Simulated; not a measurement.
# V3B2Pr, HSE06: a self-consistent calculation at fixed positions

Program: an electronic-structure code (development build), plane waves with its own PAW datasets. The cell is a known structure type with other elements put in, at an estimated volume. It was generated, and needn't be a real material.

## Input

Lengths are in Å, energies in eV and positions fractional. Keys for the starting density, mixing and convergence are left out.

```yaml
crystal:
  lattice:
    - [5.57225941, 0.0, 0.0]
    - [-2.78612971, 4.82572031, 0.0]
    - [0.0, 0.0, 3.09458019]
  atoms:
    - { symbol: V, position: [0.5, 0.0, 0.5], spin: 2.0 }
    - { symbol: V, position: [0.5, 0.5, 0.5], spin: -2.0 }
    - { symbol: V, position: [0.0, 0.5, 0.5], spin: 2.0 }
    - { symbol: B, position: [0.3333, 0.6667, 0.0], spin: 0.0 }
    - { symbol: B, position: [0.6666, 0.3333, 0.0], spin: 0.0 }
    - { symbol: Pr, position: [0.0, 0.0, 0.0], spin: -2.0 }
kpoints:
  mp_grid: { grid: [4, 4, 6], shift: [0, 0, 0] }
magnetization:
  spin_polarized: true
scf:
  occupations: { method: fermi_dirac }
hamiltonian:
  pseudopotentials: { kind: paw }
  xc: hse06
basis:
  ecutwfc: 420
```

## Result

- Free energy: -15983.8678 eV per cell, -2663.9780 eV per atom (its zero depends on the PAW datasets)
- Energy extrapolated to zero smearing: -15983.8204 eV per cell
- Valence electrons: 58
- k-points at the start of the run: 40
- Spin: collinear
- Total spin moment of the cell: about -2.7 μB

Electrons near each atom are the smooth valence density's integral over a sphere (radii in Å: V 1.40, B 1.15, Pr 1.40). The spheres may overlap, only waves up to 11 Å⁻¹ are summed, and the values aren't ionic charges. The spin moments are the program's own, from other spheres that don't overlap.

| Atom | Electrons | Spin moment, μB |
|---|---|---|
| V 1 | 12.42 | -0.34 |
| V 2 | 12.42 | -0.88 |
| V 3 | 12.43 | 0.86 |
| B 4 | 3.00 | 0.03 |
| B 5 | 3.00 | 0.03 |
| Pr 6 | 10.55 | -2.08 |

Long-wave Fourier components of the smooth valence density, as its integral over the cell times exp(-iG·r), in electrons:

| h k l | d, Å | Re | Im |
|---|---|---|---|
| 0 1 0 | 4.826 | -3.96 | 0.00 |
| 1 -1 0 | 4.826 | -3.97 | 0.00 |
| 1 0 0 | 4.826 | -3.96 | 0.00 |
| 0 0 1 | 3.095 | -16.7 | 0.00 |
| 1 -2 0 | 2.786 | -0.21 | 0.00 |
| 1 1 0 | 2.786 | -0.23 | 0.00 |
| 2 -1 0 | 2.786 | -0.26 | 0.00 |
| 0 1 1 | 2.605 | 10.7 | 0.00 |
| 0 1 -1 | 2.605 | 10.7 | 0.00 |
| 1 -1 1 | 2.605 | 10.8 | 0.00 |
| 1 -1 -1 | 2.605 | 10.8 | 0.00 |
| 1 0 1 | 2.605 | 10.7 | 0.00 |
| 1 0 -1 | 2.605 | 10.7 | 0.00 |
| 0 2 0 | 2.413 | 23.4 | 0.00 |

This state isn't known to be the ground state. A hybrid can settle in a wrong state on a partly filled d or f shell, so these values are doubtful.
